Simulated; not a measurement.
# ErCl2Rb, a composed functional: a self-consistent calculation at fixed positions

Program: an electronic-structure code (development build), plane waves with its own PAW datasets. The cell is a known structure type with other elements put in, then strained and with its atoms displaced. It was generated, and needn't be a real material.

## Input

Lengths are in Å, energies in eV and positions fractional. Keys for the starting density, mixing and convergence are left out.

```yaml
crystal:
  lattice:
    - [4.22078, 0.00113, -0.000965]
    - [-2.109411, 3.648039, 0.004758]
    - [-0.002474, -2.423078, 7.930058]
  atoms:
    - { symbol: Er, position: [0.538949, 0.0148, 0.493865] }
    - { symbol: Cl, position: [0.198287, 0.469687, 0.677471] }
    - { symbol: Cl, position: [0.757751, 0.545015, 0.30258] }
    - { symbol: Rb, position: [0.982963, 0.006181, 0.973839] }
kpoints:
  mp_grid: { grid: [5, 5, 3], shift: [0.0, 0.5, 0.0] }
magnetization:
  spin_polarized: false
scf:
  occupations: { method: cold, width: 0.0145 }
  lower_state_search: "off"
hamiltonian:
  pseudopotentials: { kind: paw }
  xc:
    exchange: { pbe: { weight: 1.0, kappa: 0.636, mu: 0.1799 } }
    correlation: pbesol
basis:
  ecutwfc: 420
```

## Result

- Free energy: -17444.1823 eV per cell, -4361.0456 eV per atom (its zero depends on the PAW datasets)
- Energy extrapolated to zero smearing: -17444.1817 eV per cell
- Valence electrons: 45
- k-points at the start of the run: 38
- Spin: not polarised

Electrons near each atom are the smooth valence density's integral over a sphere (radii in Å: Er 1.40, Cl 1.28, Rb 1.40). The spheres may overlap, only waves up to 11 Å⁻¹ are summed, and the values aren't ionic charges.

| Atom | Electrons |
|---|---|
| Er 1 | 20.10 |
| Cl 2 | 6.25 |
| Cl 3 | 6.23 |
| Rb 4 | 7.46 |

Long-wave Fourier components of the smooth valence density, as its integral over the cell times exp(-iG·r), in electrons:

| h k l | d, Å | Re | Im |
|---|---|---|---|
| 0 0 1 | 7.933 | -17.6 | 0.18 |
| 0 0 2 | 3.966 | 15.5 | 2.25 |
| 1 0 0 | 3.613 | -9.10 | 4.74 |
| 1 -1 0 | 3.611 | -10.6 | 3.27 |
| 0 1 -1 | 3.605 | -9.78 | 0.95 |
| 1 0 -1 | 3.493 | 12.0 | -5.40 |
| 0 1 0 | 3.491 | 12.6 | -1.31 |
| 1 -1 1 | 3.490 | 12.8 | -2.29 |
| 1 -1 -1 | 3.115 | 25.8 | -2.10 |
| 1 0 1 | 3.115 | 25.0 | -0.69 |
| 0 1 -2 | 3.107 | 25.0 | -5.16 |
| 0 1 1 | 2.899 | -6.47 | 1.35 |
| 1 0 -2 | 2.898 | -5.99 | 3.75 |
| 1 -1 2 | 2.896 | -6.52 | 4.28 |

This state isn't known to be the ground state.
